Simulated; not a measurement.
# Se4Nb2Na2, a composed functional: a self-consistent calculation at fixed positions

Program: an electronic-structure code (development build), plane waves with its own PAW datasets. The cell matches entry 1538426 of the Crystallography Open Database, at 1.045 times its volume per atom.

## Input

Lengths are in Å, energies in eV and positions fractional. Keys for the starting density, mixing and convergence are left out.

```yaml
crystal:
  lattice:
    - [1.7636, 3.05464, 0.0]
    - [-1.7636, 3.05464, 0.0]
    - [0.0, 0.0, 15.592334]
  atoms:
    - { symbol: Se, position: [0.3333, 0.3334, 0.141] }
    - { symbol: Se, position: [0.6666, 0.6667, 0.641] }
    - { symbol: Se, position: [0.3333, 0.3334, 0.359] }
    - { symbol: Se, position: [0.6667, 0.6667, 0.859] }
    - { symbol: Nb, position: [0.0, 0.0, 0.25] }
    - { symbol: Nb, position: [0.0, 0.0, 0.75] }
    - { symbol: Na, position: [0.0, 0.0, 0.0] }
    - { symbol: Na, position: [0.0, 0.0, 0.5] }
kpoints:
  mp_grid: { grid: [6, 6, 2], shift: [0.0, 0.0, 0.5] }
magnetization:
  spin_polarized: false
scf:
  occupations: { method: gaussian, width: 0.0307 }
  lower_state_search: "off"
hamiltonian:
  pseudopotentials: { kind: paw }
  xc: { exchange: { rpw86: 0.56, rpbe: 0.44 }, correlation: lda }
basis:
  ecutwfc: 420
```

## Result

- Free energy: -34377.5104 eV per cell, -4297.1888 eV per atom (its zero depends on the PAW datasets)
- Energy extrapolated to zero smearing: -34377.5104 eV per cell
- Valence electrons: 108
- k-points at the start of the run: 21
- Spin: not polarised

Electrons near each atom are the smooth valence density's integral over a sphere (radii in Å: Se 1.40, Nb 1.40, Na 1.40). The spheres may overlap, only waves up to 11 Å⁻¹ are summed, and the values aren't ionic charges.

| Atom | Electrons |
|---|---|
| Se 1 | 15.27 |
| Se 2 | 15.27 |
| Se 3 | 15.27 |
| Se 4 | 15.27 |
| Nb 5 | 11.28 |
| Nb 6 | 11.28 |
| Na 7 | 8.27 |
| Na 8 | 8.27 |

Long-wave Fourier components of the smooth valence density, as its integral over the cell times exp(-iG·r), in electrons:

| h k l | d, Å | Re | Im |
|---|---|---|---|
| 0 0 2 | 7.796 | -18.5 | 0.00 |
| 0 0 4 | 3.898 | -14.9 | 0.00 |
| 0 1 0 | 3.055 | 5.09 | 0.01 |
| 1 0 0 | 3.055 | 5.10 | 0.00 |
| 1 1 0 | 3.055 | 5.10 | 0.00 |
| 0 1 1 | 2.998 | -29.3 | 0.01 |
| 0 1 -1 | 2.998 | 29.3 | -0.01 |
| 1 0 1 | 2.998 | -29.3 | 0.00 |
| 1 0 -1 | 2.998 | 29.3 | 0.01 |
| 1 1 1 | 2.998 | 29.3 | 0.00 |
| 1 1 -1 | 2.998 | -29.3 | 0.01 |
| 0 1 2 | 2.844 | 4.48 | 0.00 |
| 0 1 -2 | 2.844 | 4.48 | 0.00 |
| 1 0 2 | 2.844 | 4.48 | 0.01 |

This state isn't known to be the ground state.
